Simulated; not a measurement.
# CaInB2F6, a composed functional: a self-consistent calculation at fixed positions

Program: an electronic-structure code (development build), plane waves with its own PAW datasets. The cell is a known structure type with other elements put in, then strained and with its atoms displaced. It was generated, and needn't be a real material.

## Input

Lengths are in Å, energies in eV and positions fractional. Keys for the starting density, mixing and convergence are left out.

```yaml
crystal:
  lattice:
    - [2.557799, 4.481226, -0.020699]
    - [-2.48344, 4.438294, 0.068686]
    - [-2.606848, 1.495685, 5.684521]
  atoms:
    - { symbol: Ca, position: [0.968062, 0.026678, 0.947473] }
    - { symbol: In, position: [0.543317, 0.97615, 0.506692] }
    - { symbol: B, position: [0.24251, 0.516609, 0.714302] }
    - { symbol: B, position: [0.75146, 0.507757, 0.269835] }
    - { symbol: F, position: [0.50912, 0.255705, 0.701947] }
    - { symbol: F, position: [0.291836, 0.80153, 0.7119] }
    - { symbol: F, position: [0.94905, 0.50913, 0.74515] }
    - { symbol: F, position: [0.519431, 0.811202, 0.257631] }
    - { symbol: F, position: [0.693635, 0.253205, 0.273901] }
    - { symbol: F, position: [0.070392, 0.45986, 0.299668] }
kpoints:
  mp_grid: { grid: [4, 5, 3], shift: [0.0, 0.5, 0.5] }
magnetization:
  spin_polarized: false
scf:
  occupations: { method: fermi_dirac, width: 0.1171 }
  lower_state_search: "off"
hamiltonian:
  pseudopotentials: { kind: paw }
  xc: { exchange: slater, correlation: pbe }
basis:
  ecutwfc: 420
```

## Result

- Free energy: -12146.7155 eV per cell, -1214.6715 eV per atom (its zero depends on the PAW datasets)
- Energy extrapolated to zero smearing: -12146.5738 eV per cell
- Valence electrons: 71
- k-points at the start of the run: 31
- Spin: not polarised

Electrons near each atom are the smooth valence density's integral over a sphere (radii in Å: Ca 1.40, In 1.40, B 1.15, F 0.96). The spheres may overlap, only waves up to 11 Å⁻¹ are summed, and the values aren't ionic charges.

| Atom | Electrons |
|---|---|
| Ca 1 | 8.49 |
| In 2 | 11.90 |
| B 3 | 4.13 |
| B 4 | 4.60 |
| F 5 | 6.84 |
| F 6 | 6.72 |
| F 7 | 6.77 |
| F 8 | 6.84 |
| F 9 | 6.77 |
| F 10 | 6.72 |

Long-wave Fourier components of the smooth valence density, as its integral over the cell times exp(-iG·r), in electrons:

| h k l | d, Å | Re | Im |
|---|---|---|---|
| 0 0 1 | 5.629 | -10.8 | 2.96 |
| 1 1 0 | 4.299 | -5.95 | 0.41 |
| 0 1 1 | 4.254 | -2.68 | 0.65 |
| 1 0 0 | 4.249 | -6.64 | 4.17 |
| 1 1 1 | 3.961 | 8.80 | 2.11 |
| 1 0 -1 | 3.957 | 5.86 | -2.99 |
| 0 1 0 | 3.815 | 4.23 | -1.28 |
| 0 1 2 | 3.087 | 22.5 | 0.91 |
| 1 1 -1 | 3.049 | 17.9 | -6.06 |
| 1 0 1 | 3.015 | 21.4 | 2.86 |
| 0 0 2 | 2.814 | -18.6 | 1.92 |
| 1 0 -2 | 2.717 | 4.00 | -6.78 |
| 1 1 2 | 2.707 | 1.22 | 2.87 |
| 0 1 -1 | 2.623 | 0.84 | -1.78 |

This state isn't known to be the ground state.
